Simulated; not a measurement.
# InKRb2F6, a composed functional: a self-consistent calculation at fixed positions

Program: an electronic-structure code (development build), plane waves with its own PAW datasets. The cell is strained, with displaced atoms. It was generated, and needn't be a real material.

## Input

Lengths are in Å, energies in eV and positions fractional. Keys for the starting density, mixing and convergence are left out.

```yaml
crystal:
  lattice:
    - [-0.088294, 4.422033, 4.52568]
    - [4.464444, 0.00188, 4.435506]
    - [4.667723, 4.535138, -0.201399]
  atoms:
    - { symbol: In, position: [0.007219, 0.988943, 0.996943] }
    - { symbol: K, position: [0.508687, 0.502357, 0.493475] }
    - { symbol: Rb, position: [0.247197, 0.235903, 0.259433] }
    - { symbol: Rb, position: [0.752109, 0.736445, 0.752321] }
    - { symbol: F, position: [0.230787, 0.227468, 0.774155] }
    - { symbol: F, position: [0.765578, 0.777332, 0.219266] }
    - { symbol: F, position: [0.776414, 0.231221, 0.224393] }
    - { symbol: F, position: [0.235857, 0.771085, 0.761546] }
    - { symbol: F, position: [0.244024, 0.751519, 0.240615] }
    - { symbol: F, position: [0.78399, 0.221792, 0.767739] }
kpoints:
  mp_grid: { grid: [2, 3, 2], shift: [0, 0, 0] }
magnetization:
  spin_polarized: false
scf:
  occupations: { method: fermi_dirac }
hamiltonian:
  pseudopotentials: { kind: paw }
  xc:
    exchange: pbe
    correlation: pbe
    exx: { coeff: 0.307, omega: 0.292 }
basis:
  ecutwfc: 420
```

## Result

The hybrid ran on the mesh above. Its free energy and density were then corrected to a 4×4×4 mesh, by adding the change that a PBE run showed between the two meshes.

- Free energy: -18541.3203 eV per cell, -1854.1320 eV per atom (its zero depends on the PAW datasets)
- Valence electrons: 82
- k-points at the start of the run: 8
- Spin: not polarised

Electrons near each atom are the smooth valence density's integral over a sphere (radii in Å: In 1.40, K 1.40, Rb 1.40, F 0.96). The spheres may overlap, only waves up to 11 Å⁻¹ are summed, and the values aren't ionic charges.

| Atom | Electrons |
|---|---|
| In 1 | 11.57 |
| K 2 | 7.97 |
| Rb 3 | 7.44 |
| Rb 4 | 7.44 |
| F 5 | 6.74 |
| F 6 | 6.75 |
| F 7 | 6.74 |
| F 8 | 6.75 |
| F 9 | 6.74 |
| F 10 | 6.77 |

Long-wave Fourier components of the smooth valence density, as its integral over the cell times exp(-iG·r), in electrons:

| h k l | d, Å | Re | Im |
|---|---|---|---|
| 0 0 1 | 5.457 | 7.83 | -0.01 |
| 1 0 0 | 5.278 | 8.10 | -0.27 |
| 1 1 1 | 5.149 | 7.43 | 0.58 |
| 0 1 0 | 5.147 | 8.02 | 0.84 |
| 0 1 1 | 4.602 | 17.5 | 0.77 |
| 1 1 0 | 4.573 | 17.6 | -1.94 |
| 1 0 1 | 4.476 | 17.4 | 2.01 |
| 1 0 -1 | 3.351 | 12.2 | -0.36 |
| 1 1 2 | 3.248 | 11.5 | 1.29 |
| 0 1 -1 | 3.237 | 11.7 | -0.23 |
| 1 -1 0 | 3.171 | 11.3 | 0.70 |
| 2 1 1 | 3.162 | 11.2 | 0.55 |
| 1 2 1 | 3.147 | 11.0 | 2.56 |
| 0 1 2 | 2.842 | 1.70 | 0.23 |

This state isn't known to be the ground state.
